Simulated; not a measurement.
# F6ZrTl, PBE: a self-consistent calculation at fixed positions

Program: an electronic-structure code (development build), plane waves with its own PAW datasets. The cell is a known structure type with other elements put in, at an estimated volume. It was generated, and needn't be a real material.

## Input

Lengths are in Å, energies in eV and positions fractional. Keys for the starting density, mixing and convergence are left out.

```yaml
crystal:
  lattice:
    - [0.0, 4.257055, 4.257055]
    - [4.257055, 0.0, 4.257055]
    - [4.257055, 4.257055, 0.0]
  atoms:
    - { symbol: F, position: [0.24575, 0.75425, 0.24575] }
    - { symbol: F, position: [0.24575, 0.75425, 0.75425] }
    - { symbol: F, position: [0.75425, 0.24575, 0.75425] }
    - { symbol: F, position: [0.75425, 0.24575, 0.24575] }
    - { symbol: F, position: [0.24575, 0.24575, 0.75425] }
    - { symbol: F, position: [0.75425, 0.75425, 0.24575] }
    - { symbol: Zr, position: [0.0, 0.0, 0.0] }
    - { symbol: Tl, position: [0.5, 0.5, 0.5] }
kpoints:
  mp_grid: { grid: [4, 4, 4], shift: [0.0, 0.0, 0.0] }
magnetization:
  spin_polarized: false
scf:
  occupations: { method: fermi_dirac }
  lower_state_search: "off"
hamiltonian:
  pseudopotentials: { kind: paw }
  xc: pbe
basis:
  ecutwfc: 420
```

## Result

- Free energy: -20483.5067 eV per cell, -2560.4383 eV per atom (its zero depends on the PAW datasets)
- Energy extrapolated to zero smearing: -20483.4567 eV per cell
- Valence electrons: 67
- k-points at the start of the run: 8
- Spin: not polarised

Electrons near each atom are the smooth valence density's integral over a sphere (radii in Å: F 0.96, Zr 1.40, Tl 1.40). The spheres may overlap, only waves up to 11 Å⁻¹ are summed, and the values aren't ionic charges.

| Atom | Electrons |
|---|---|
| F 1 | 6.72 |
| F 2 | 6.72 |
| F 3 | 6.72 |
| F 4 | 6.72 |
| F 5 | 6.72 |
| F 6 | 6.72 |
| Zr 7 | 10.04 |
| Tl 8 | 11.43 |

Long-wave Fourier components of the smooth valence density, as its integral over the cell times exp(-iG·r), in electrons:

| h k l | d, Å | Re | Im |
|---|---|---|---|
| 0 0 1 | 4.916 | -0.30 | 0.00 |
| 0 1 0 | 4.916 | -0.30 | 0.00 |
| 1 0 0 | 4.916 | -0.30 | 0.00 |
| 1 1 1 | 4.916 | -0.30 | 0.00 |
| 0 1 1 | 4.257 | 29.3 | 0.00 |
| 1 0 1 | 4.257 | 29.3 | 0.00 |
| 1 1 0 | 4.257 | 29.3 | 0.00 |
| 0 1 -1 | 3.010 | 1.74 | 0.00 |
| 1 0 -1 | 3.010 | 1.74 | 0.00 |
| 1 1 2 | 3.010 | 1.74 | 0.00 |
| 1 2 1 | 3.010 | 1.74 | 0.00 |
| 1 -1 0 | 3.010 | 1.74 | 0.00 |
| 2 1 1 | 3.010 | 1.74 | 0.00 |
| 0 1 2 | 2.567 | -1.27 | 0.00 |

This state isn't known to be the ground state.
